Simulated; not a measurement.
# TePr2, r2SCAN: a self-consistent calculation at fixed positions

Program: an electronic-structure code (development build), plane waves with its own PAW datasets. The cell is a known structure type with other elements put in, then strained and with its atoms displaced. It was generated, and needn't be a real material.

## Input

Lengths are in Å, energies in eV and positions fractional. Keys for the starting density, mixing and convergence are left out.

```yaml
crystal:
  lattice:
    - [0.049091, 3.922146, 3.803761]
    - [3.79703, -0.009622, 3.862474]
    - [3.795822, 3.979653, -0.008415]
  atoms:
    - { symbol: Te, position: [0.037795, 0.937871, 0.927713] }
    - { symbol: Pr, position: [0.230729, 0.240372, 0.297415] }
    - { symbol: Pr, position: [0.852225, 0.790888, 0.676814] }
kpoints:
  mp_grid: { grid: [4, 4, 4], shift: [0.5, 0.5, 0.5] }
magnetization:
  spin_polarized: false
scf:
  occupations: { method: fermi_dirac, width: 0.0644 }
hamiltonian:
  pseudopotentials: { kind: paw }
  xc: r2scan
basis:
  ecutwfc: 500
```

## Result

- Free energy: -20889.6415 eV per cell, -6963.2138 eV per atom (its zero depends on the PAW datasets)
- Energy extrapolated to zero smearing: -20889.4770 eV per cell
- Valence electrons: 42
- k-points at the start of the run: 32
- Spin: not polarised

Electrons near each atom are the smooth valence density's integral over a sphere (radii in Å: Te 1.40, Pr 1.40). The spheres may overlap, only waves up to 11 Å⁻¹ are summed, and the values aren't ionic charges.

| Atom | Electrons |
|---|---|
| Te 1 | 14.36 |
| Pr 2 | 10.50 |
| Pr 3 | 10.58 |

Long-wave Fourier components of the smooth valence density, as its integral over the cell times exp(-iG·r), in electrons:

| h k l | d, Å | Re | Im |
|---|---|---|---|
| 0 1 0 | 4.475 | 14.1 | 4.44 |
| 0 0 1 | 4.472 | 4.62 | 4.92 |
| 1 1 1 | 4.462 | 7.30 | 7.79 |
| 1 0 0 | 4.385 | 17.9 | -4.51 |
| 1 0 1 | 3.955 | -3.80 | 5.38 |
| 1 1 0 | 3.837 | -0.56 | 6.25 |
| 0 1 1 | 3.771 | -6.80 | 8.83 |
| 0 1 -1 | 2.778 | 17.2 | -2.12 |
| 1 1 2 | 2.747 | 13.5 | 5.60 |
| 2 1 1 | 2.730 | 15.2 | -1.15 |
| 1 -1 0 | 2.712 | 16.4 | -6.60 |
| 1 2 1 | 2.708 | 13.0 | 3.83 |
| 1 0 -1 | 2.672 | 12.8 | -7.65 |
| 1 0 2 | 2.384 | 8.61 | 4.29 |

This state isn't known to be the ground state.
